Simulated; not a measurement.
# Pb2Ti2O6, r2SCAN: a self-consistent calculation at fixed positions

Program: an electronic-structure code (development build), plane waves with its own PAW datasets. The cell matches entry 1011028 of the Crystallography Open Database, at 1.004 times its volume per atom.

## Input

Lengths are in Å, energies in eV and positions fractional. Keys for the starting density, mixing and convergence are left out.

```yaml
crystal:
  lattice:
    - [4.00544016, 0.0, 0.0]
    - [0.0, 4.21672712, 0.0]
    - [0.0, 0.0, 7.7605403]
  atoms:
    - { symbol: Pb, position: [0.0, 0.0, 0.0] }
    - { symbol: Pb, position: [0.0, 0.0, 0.5] }
    - { symbol: Ti, position: [0.5, 0.5, 0.25] }
    - { symbol: Ti, position: [0.5, 0.5, 0.75] }
    - { symbol: O, position: [0.5, 0.5, 0.0] }
    - { symbol: O, position: [0.5, 0.5, 0.5] }
    - { symbol: O, position: [0.5, 0.0, 0.25] }
    - { symbol: O, position: [0.5, 0.0, 0.75] }
    - { symbol: O, position: [0.0, 0.5, 0.25] }
    - { symbol: O, position: [0.0, 0.5, 0.75] }
kpoints:
  mp_grid: { grid: [5, 4, 3], shift: [0.0, 0.5, 0.0] }
magnetization:
  spin_polarized: true
scf:
  occupations: { method: fermi_dirac, width: 0.0111 }
hamiltonian:
  pseudopotentials: { kind: paw }
  xc: r2scan
basis:
  ecutwfc: 500
```

## Result

- Free energy: -32270.9833 eV per cell, -3227.0983 eV per atom (its zero depends on the PAW datasets)
- Energy extrapolated to zero smearing: -32270.9833 eV per cell
- Valence electrons: 88
- k-points at the start of the run: 12
- Spin: collinear, with every site's spin moment under 0.01 μB

Electrons near each atom are the smooth valence density's integral over a sphere (radii in Å: Pb 1.40, Ti 1.40, O 0.95). The spheres may overlap, only waves up to 11 Å⁻¹ are summed, and the values aren't ionic charges.

| Atom | Electrons |
|---|---|
| Pb 1 | 11.72 |
| Pb 2 | 11.72 |
| Ti 3 | 11.53 |
| Ti 4 | 11.53 |
| O 5 | 5.73 |
| O 6 | 5.73 |
| O 7 | 5.64 |
| O 8 | 5.64 |
| O 9 | 5.69 |
| O 10 | 5.69 |

Long-wave Fourier components of the smooth valence density, as the integral over the cell of the density times exp(-iG·r), in electrons:

| h k l | d, Å | Re | Im |
|---|---|---|---|
| 0 1 0 | 4.217 | -8.71 | 0.00 |
| 1 0 0 | 4.005 | -8.69 | 0.00 |
| 0 0 2 | 3.880 | -8.67 | 0.00 |
| 1 1 0 | 2.904 | 19.4 | 0.00 |
| 1 -1 0 | 2.904 | 19.4 | 0.00 |
| 0 1 2 | 2.855 | 19.0 | 0.00 |
| 0 1 -2 | 2.855 | 19.0 | 0.00 |
| 1 0 2 | 2.787 | 18.5 | 0.00 |
| 1 0 -2 | 2.787 | 18.5 | 0.00 |
| 1 1 2 | 2.325 | 21.6 | 0.00 |
| 1 1 -2 | 2.325 | 21.6 | 0.00 |
| 1 -1 2 | 2.325 | 21.6 | 0.00 |
| 1 -1 -2 | 2.325 | 21.6 | 0.00 |
| 0 2 0 | 2.108 | 39.3 | 0.00 |

This state isn't known to be the ground state.
